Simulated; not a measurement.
# S6Tl5B2, PBE: a self-consistent calculation at fixed positions

Program: an electronic-structure code (development build), plane waves with its own PAW datasets. The cell is a crystal's, with a point defect. It was generated, and needn't be a real material.

## Input

Lengths are in Å, energies in eV and positions fractional. Keys for the starting density, mixing and convergence are left out.

```yaml
crystal:
  lattice:
    - [5.585642, 0.059397, 0.030323]
    - [0.105821, 9.80845, -0.393733]
    - [-0.933827, -0.279175, 6.763788]
  atoms:
    - { symbol: S, position: [0.663352, 0.253944, 0.423278] }
    - { symbol: S, position: [0.2941, 0.747761, 0.517829] }
    - { symbol: Tl, position: [0.278862, 0.060262, 0.665074] }
    - { symbol: Tl, position: [0.268643, 0.443608, 0.660036] }
    - { symbol: Tl, position: [0.729183, 0.952135, 0.336182] }
    - { symbol: B, position: [0.40963, 0.241943, 0.260822] }
    - { symbol: B, position: [0.619166, 0.745842, 0.758533] }
    - { symbol: S, position: [0.224177, 0.074633, 0.17952] }
    - { symbol: S, position: [0.77893, 0.580105, 0.826044] }
    - { symbol: S, position: [0.735987, 0.918461, 0.833901] }
    - { symbol: S, position: [0.259791, 0.430014, 0.182062] }
    - { symbol: Tl, position: [0.80238, 0.257858, 0.978361] }
    - { symbol: Tl, position: [0.1931, 0.748837, 0.027357] }
kpoints:
  mp_grid: { grid: [3, 2, 3], shift: [0.0, 0.0, 0.0] }
magnetization:
  spin_polarized: false
scf:
  occupations: { method: fermi_dirac }
  lower_state_search: "off"
hamiltonian:
  pseudopotentials: { kind: paw }
  xc: pbe
basis:
  ecutwfc: 420
```

## Result

- Free energy: -62947.5296 eV per cell, -4842.1177 eV per atom (its zero depends on the PAW datasets)
- Energy extrapolated to zero smearing: -62947.4232 eV per cell
- Valence electrons: 107
- k-points at the start of the run: 10
- Spin: not polarised

Electrons near each atom are the smooth valence density's integral over a sphere (radii in Å: S 1.32, Tl 1.40, B 1.15). The spheres may overlap, only waves up to 11 Å⁻¹ are summed, and the values aren't ionic charges.

| Atom | Electrons |
|---|---|
| S 1 | 5.54 |
| S 2 | 5.06 |
| Tl 3 | 11.13 |
| Tl 4 | 11.11 |
| Tl 5 | 11.14 |
| B 6 | 3.09 |
| B 7 | 2.76 |
| S 8 | 5.28 |
| S 9 | 5.30 |
| S 10 | 5.38 |
| S 11 | 5.13 |
| Tl 12 | 11.12 |
| Tl 13 | 11.12 |

Long-wave Fourier components of the smooth valence density, as its integral over the cell times exp(-iG·r), in electrons:

| h k l | d, Å | Re | Im |
|---|---|---|---|
| 0 1 0 | 9.783 | 10.4 | -4.47 |
| 0 0 1 | 6.753 | 4.17 | 6.86 |
| 0 1 -1 | 5.777 | -2.05 | 11.3 |
| 1 0 0 | 5.537 | -3.93 | -10.4 |
| 0 1 1 | 5.361 | -7.85 | -6.12 |
| 0 2 0 | 4.892 | 0.27 | 5.71 |
| 1 1 0 | 4.841 | 3.85 | 11.3 |
| 1 -1 0 | 4.797 | -8.01 | 6.73 |
| 1 0 -1 | 4.585 | 5.86 | 6.96 |
| 1 1 -1 | 4.256 | 1.00 | 0.11 |
| 0 2 -1 | 4.121 | -21.6 | -7.74 |
| 1 -1 -1 | 4.055 | -14.8 | -7.85 |
| 1 0 1 | 4.032 | 17.0 | 5.69 |
| 0 2 1 | 3.819 | -12.2 | 3.88 |

This state isn't known to be the ground state.
